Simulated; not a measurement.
# Cr2O6Tl2, PBE +U: a self-consistent calculation at fixed positions

Program: an electronic-structure code (development build), plane waves with its own PAW datasets. The cell is a known structure type with other elements put in, at an estimated volume. It was generated, and needn't be a real material.

## Input

Lengths are in Å, energies in eV and positions fractional. Keys for the starting density, mixing and convergence are left out.

```yaml
crystal:
  lattice:
    - [3.71798359, 0.0, 0.0]
    - [0.0, 3.71798359, 0.0]
    - [0.0, 0.0, 7.43596717]
  atoms:
    - { symbol: Cr, position: [0.0, 0.0, 0.0], spin: 1.0 }
    - { symbol: Cr, position: [0.0, 0.0, 0.5], spin: -1.0 }
    - { symbol: O, position: [0.5, 0.0, 0.0] }
    - { symbol: O, position: [0.5, 0.0, 0.5] }
    - { symbol: O, position: [0.0, 0.5, 0.0] }
    - { symbol: O, position: [0.0, 0.5, 0.5] }
    - { symbol: O, position: [0.0, 0.0, 0.25] }
    - { symbol: O, position: [0.0, 0.0, 0.75] }
    - { symbol: Tl, position: [0.5, 0.5, 0.25] }
    - { symbol: Tl, position: [0.5, 0.5, 0.75] }
kpoints:
  mp_grid: { grid: [5, 5, 3], shift: [0.0, 0.0, 0.0] }
magnetization:
  spin_polarized: true
scf:
  occupations: { method: gaussian, width: 0.013 }
hamiltonian:
  pseudopotentials: { kind: paw }
  xc: pbe
  hubbard:
    projectors: all-electron-ortho-atomic
    sites: [{ species: Cr, l: d, u_eff: 6.99 }]
basis:
  ecutwfc: 420
```

## Result

- Free energy: -33034.0561 eV per cell, -3303.4056 eV per atom (its zero depends on the PAW datasets)
- Energy extrapolated to zero smearing: -33034.0558 eV per cell
- Valence electrons: 90
- k-points at the start of the run: 12
- Spin: collinear
- Total spin moment of the cell: about 0.0 μB

Electrons near each atom are the smooth valence density's integral over a sphere (radii in Å: Cr 1.40, O 0.95, Tl 1.40). The spheres may overlap, only waves up to 11 Å⁻¹ are summed, and the values aren't ionic charges. The spin moments are the program's own, from other spheres that don't overlap.

| Atom | Electrons | Spin moment, μB |
|---|---|---|
| Cr 1 | 15.29 | 2.19 |
| Cr 2 | 15.29 | -2.19 |
| O 3 | 5.75 | -0.15 |
| O 4 | 5.75 | 0.15 |
| O 5 | 5.75 | -0.15 |
| O 6 | 5.75 | 0.15 |
| O 7 | 5.77 | 0.00 |
| O 8 | 5.77 | 0.00 |
| Tl 9 | 11.09 | 0.00 |
| Tl 10 | 11.09 | 0.00 |

Long-wave Fourier components of the smooth valence density, as the integral over the cell of the density times exp(-iG·r), in electrons:

| h k l | d, Å | Re | Im |
|---|---|---|---|
| 0 1 0 | 3.718 | 14.2 | 0.00 |
| 1 0 0 | 3.718 | 14.2 | 0.00 |
| 0 0 2 | 3.718 | 14.1 | 0.00 |
| 1 1 0 | 2.629 | 20.5 | 0.00 |
| 1 -1 0 | 2.629 | 20.5 | 0.00 |
| 0 1 2 | 2.629 | 20.5 | 0.00 |
| 0 1 -2 | 2.629 | 20.5 | 0.00 |
| 1 0 2 | 2.629 | 20.5 | 0.00 |
| 1 0 -2 | 2.629 | 20.5 | 0.00 |
| 1 1 2 | 2.147 | -14.6 | 0.00 |
| 1 1 -2 | 2.147 | -14.6 | 0.00 |
| 1 -1 2 | 2.147 | -14.6 | 0.00 |
| 1 -1 -2 | 2.147 | -14.6 | 0.00 |
| 0 2 0 | 1.859 | 35.2 | 0.00 |

This state isn't known to be the ground state.
